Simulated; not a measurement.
# S2SmRb, a composed functional: a self-consistent calculation at fixed positions

Program: an electronic-structure code (development build), plane waves with its own PAW datasets. The cell is a crystal's, with a point defect. It was generated, and needn't be a real material.

## Input

Lengths are in Å, energies in eV and positions fractional. Keys for the starting density, mixing and convergence are left out.

```yaml
crystal:
  lattice:
    - [2.106666, 3.758492, 0.019445]
    - [-2.125866, 3.769578, 0.032935]
    - [-2.144012, 1.315244, 8.057887]
  atoms:
    - { symbol: S, position: [0.525472, 0.969451, 0.500788] }
    - { symbol: Sm, position: [0.225525, 0.520779, 0.688336] }
    - { symbol: S, position: [0.792257, 0.451135, 0.309067] }
    - { symbol: Rb, position: [0.015791, 0.966387, 0.015182] }
kpoints:
  mp_grid: { grid: [5, 5, 3], shift: [0.5, 0.5, 0.5] }
magnetization:
  spin_polarized: false
scf:
  occupations: { method: fermi_dirac }
  lower_state_search: "off"
hamiltonian:
  pseudopotentials: { kind: paw }
  xc: { exchange: { slater: 0.46, b88: 0.54 }, correlation: lyp }
basis:
  ecutwfc: 420
```

## Result

- Free energy: -13100.2412 eV per cell, -3275.0603 eV per atom (its zero depends on the PAW datasets)
- Energy extrapolated to zero smearing: -13099.7768 eV per cell
- Valence electrons: 37
- k-points at the start of the run: 38
- Spin: not polarised

Electrons near each atom are the smooth valence density's integral over a sphere (radii in Å: S 1.32, Sm 1.40, Rb 1.40). The spheres may overlap, only waves up to 11 Å⁻¹ are summed, and the values aren't ionic charges.

| Atom | Electrons |
|---|---|
| S 1 | 5.13 |
| Sm 2 | 13.68 |
| S 3 | 5.00 |
| Rb 4 | 7.46 |

Long-wave Fourier components of the smooth valence density, as the integral over the cell of the density times exp(-iG·r), in electrons:

| h k l | d, Å | Re | Im |
|---|---|---|---|
| 0 0 1 | 8.042 | -5.09 | 7.36 |
| 0 0 2 | 4.021 | -1.55 | -6.36 |
| 1 1 0 | 3.711 | 1.51 | 7.18 |
| 0 1 1 | 3.661 | 4.46 | -6.38 |
| 1 0 0 | 3.640 | 4.11 | -6.57 |
| 1 1 1 | 3.607 | -4.01 | -2.89 |
| 0 1 0 | 3.523 | -4.92 | 2.11 |
| 1 0 -1 | 3.520 | -4.69 | 1.54 |
| 1 1 -1 | 3.173 | 18.4 | -1.07 |
| 0 1 2 | 3.169 | 17.2 | 4.85 |
| 1 0 1 | 3.144 | 17.1 | 1.62 |
| 1 1 2 | 2.988 | 9.39 | -4.36 |
| 1 0 -2 | 2.925 | 7.60 | 5.38 |
| 0 1 -1 | 2.918 | 7.15 | 6.09 |

This state isn't known to be the ground state. Spin polarisation was switched off, and a magnetic state may lie much lower.
